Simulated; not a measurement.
# Zr6Cd6, a composed functional: a self-consistent calculation at fixed positions

Program: an electronic-structure code (development build), plane waves with its own PAW datasets. The cell is a known structure type with other elements put in, at an estimated volume. It was generated, and needn't be a real material.

## Input

Lengths are in Å, energies in eV and positions fractional. Keys for the starting density, mixing and convergence are left out.

```yaml
crystal:
  lattice:
    - [3.615133, 0.0, 0.0]
    - [1.807566, -5.046005, 0.0]
    - [0.0, 0.0, -13.423218]
  atoms:
    - { symbol: Zr, position: [0.07187, 0.85626, 0.8904] }
    - { symbol: Zr, position: [0.92813, 0.14374, 0.3904] }
    - { symbol: Zr, position: [0.92813, 0.14374, 0.1096] }
    - { symbol: Zr, position: [0.07187, 0.85626, 0.6096] }
    - { symbol: Zr, position: [0.3912, 0.2176, 0.75] }
    - { symbol: Zr, position: [0.6088, 0.7824, 0.25] }
    - { symbol: Cd, position: [0.67745, 0.6451, 0.75] }
    - { symbol: Cd, position: [0.32255, 0.3549, 0.25] }
    - { symbol: Cd, position: [0.64055, 0.7189, 0.45059] }
    - { symbol: Cd, position: [0.35945, 0.2811, 0.95059] }
    - { symbol: Cd, position: [0.35945, 0.2811, 0.54941] }
    - { symbol: Cd, position: [0.64055, 0.7189, 0.04941] }
kpoints:
  mp_grid: { grid: [5, 4, 2], shift: [0.5, 0.5, 0.0] }
magnetization:
  spin_polarized: false
scf:
  occupations: { method: fermi_dirac }
  lower_state_search: "off"
hamiltonian:
  pseudopotentials: { kind: paw }
  xc: { exchange: r2scan, correlation: pbe }
basis:
  ecutwfc: 500
```

## Result

- Free energy: -74767.9270 eV per cell, -6230.6606 eV per atom (its zero depends on the PAW datasets)
- Energy extrapolated to zero smearing: -74767.6963 eV per cell
- Valence electrons: 192
- k-points at the start of the run: 20
- Spin: not polarised

Electrons near each atom are the smooth valence density's integral over a sphere (radii in Å: Zr 1.40, Cd 1.40). The spheres may overlap, only waves up to 11 Å⁻¹ are summed, and the values aren't ionic charges.

| Atom | Electrons |
|---|---|
| Zr 1 | 10.10 |
| Zr 2 | 10.10 |
| Zr 3 | 10.10 |
| Zr 4 | 10.10 |
| Zr 5 | 10.13 |
| Zr 6 | 10.13 |
| Cd 7 | 19.14 |
| Cd 8 | 19.14 |
| Cd 9 | 19.05 |
| Cd 10 | 19.05 |
| Cd 11 | 19.05 |
| Cd 12 | 19.05 |

Long-wave Fourier components of the smooth valence density, as its integral over the cell times exp(-iG·r), in electrons:

| h k l | d, Å | Re | Im |
|---|---|---|---|
| 0 0 2 | 6.712 | 10.2 | 0.00 |
| 0 1 0 | 5.046 | -7.98 | 0.00 |
| 0 1 1 | 4.723 | -6.72 | 0.00 |
| 0 1 -1 | 4.723 | 6.72 | 0.00 |
| 0 1 2 | 4.033 | 9.86 | 0.00 |
| 0 1 -2 | 4.033 | 9.86 | 0.00 |
| 1 0 0 | 3.403 | -35.9 | 0.00 |
| 1 1 0 | 3.403 | -35.9 | 0.00 |
| 0 0 4 | 3.356 | 36.1 | 0.00 |
| 0 1 3 | 3.348 | 37.0 | 0.00 |
| 0 1 -3 | 3.348 | -37.0 | 0.00 |
| 1 0 1 | 3.299 | 3.39 | 0.00 |
| 1 0 -1 | 3.299 | -3.39 | 0.00 |
| 1 1 1 | 3.299 | -3.38 | 0.00 |

This state isn't known to be the ground state.
